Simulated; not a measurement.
# Sn4Gd4K2, r2SCAN: a self-consistent calculation at fixed positions

Program: an electronic-structure code (development build), plane waves with its own PAW datasets. The cell is a known structure type with other elements put in, at an estimated volume. It was generated, and needn't be a real material.

## Input

Lengths are in Å, energies in eV and positions fractional. Keys for the starting density, mixing and convergence are left out.

```yaml
crystal:
  lattice:
    - [0.0, 4.779146, 0.0]
    - [6.063498, -2.389573, 0.0]
    - [-0.436002, 2.389573, -10.110615]
  atoms:
    - { symbol: Sn, position: [0.3495, 0.2641, 0.5651] }
    - { symbol: Sn, position: [0.6505, 0.7359, 0.4349] }
    - { symbol: Gd, position: [0.18848, 0.27187, 0.89491] }
    - { symbol: Gd, position: [0.81152, 0.72813, 0.10509] }
    - { symbol: Gd, position: [0.99928, 0.67198, 0.67342] }
    - { symbol: Gd, position: [0.00072, 0.32802, 0.32658] }
    - { symbol: K, position: [0.2726, 0.9222, 0.377] }
    - { symbol: K, position: [0.7274, 0.0778, 0.623] }
    - { symbol: Sn, position: [0.497, 0.8693, 0.8753] }
    - { symbol: Sn, position: [0.503, 0.1307, 0.1247] }
kpoints:
  mp_grid: { grid: [4, 3, 2], shift: [0.5, 0.5, 0.5] }
magnetization:
  spin_polarized: false
scf:
  occupations: { method: gaussian, width: 0.2649 }
  lower_state_search: standard
hamiltonian:
  pseudopotentials: { kind: paw }
  xc: r2scan
basis:
  ecutwfc: 500
```

## Result

- Free energy: -64591.7870 eV per cell, -6459.1787 eV per atom (its zero depends on the PAW datasets)
- Energy extrapolated to zero smearing: -64591.5204 eV per cell
- Valence electrons: 146
- k-points at the start of the run: 12
- Spin: not polarised

Electrons near each atom are the smooth valence density's integral over a sphere (radii in Å: Sn 1.40, Gd 1.40, K 1.40). The spheres may overlap, only waves up to 11 Å⁻¹ are summed, and the values aren't ionic charges.

| Atom | Electrons |
|---|---|
| Sn 1 | 12.47 |
| Sn 2 | 12.47 |
| Gd 3 | 15.75 |
| Gd 4 | 15.75 |
| Gd 5 | 15.79 |
| Gd 6 | 15.79 |
| K 7 | 8.24 |
| K 8 | 8.24 |
| Sn 9 | 12.37 |
| Sn 10 | 12.37 |

Long-wave Fourier components of the smooth valence density, as its integral over the cell times exp(-iG·r), in electrons:

| h k l | d, Å | Re | Im |
|---|---|---|---|
| 0 0 1 | 10.111 | -6.55 | 0.00 |
| 0 1 0 | 6.058 | 9.08 | 0.00 |
| 0 1 -1 | 5.298 | 10.6 | 0.00 |
| 0 1 1 | 5.101 | 3.98 | 0.00 |
| 0 0 2 | 5.055 | 6.71 | 0.00 |
| 1 0 0 | 4.356 | 1.43 | 0.00 |
| 1 -1 1 | 4.356 | 1.44 | 0.00 |
| 1 0 1 | 4.328 | 6.65 | 0.00 |
| 1 -1 0 | 4.328 | 6.65 | 0.00 |
| 0 1 -2 | 3.966 | -2.65 | 0.00 |
| 0 1 2 | 3.802 | 12.3 | 0.00 |
| 1 0 -1 | 3.739 | -18.5 | 0.00 |
| 1 -1 2 | 3.739 | -18.5 | 0.00 |
| 1 0 2 | 3.684 | 3.36 | 0.00 |

This state isn't known to be the ground state.
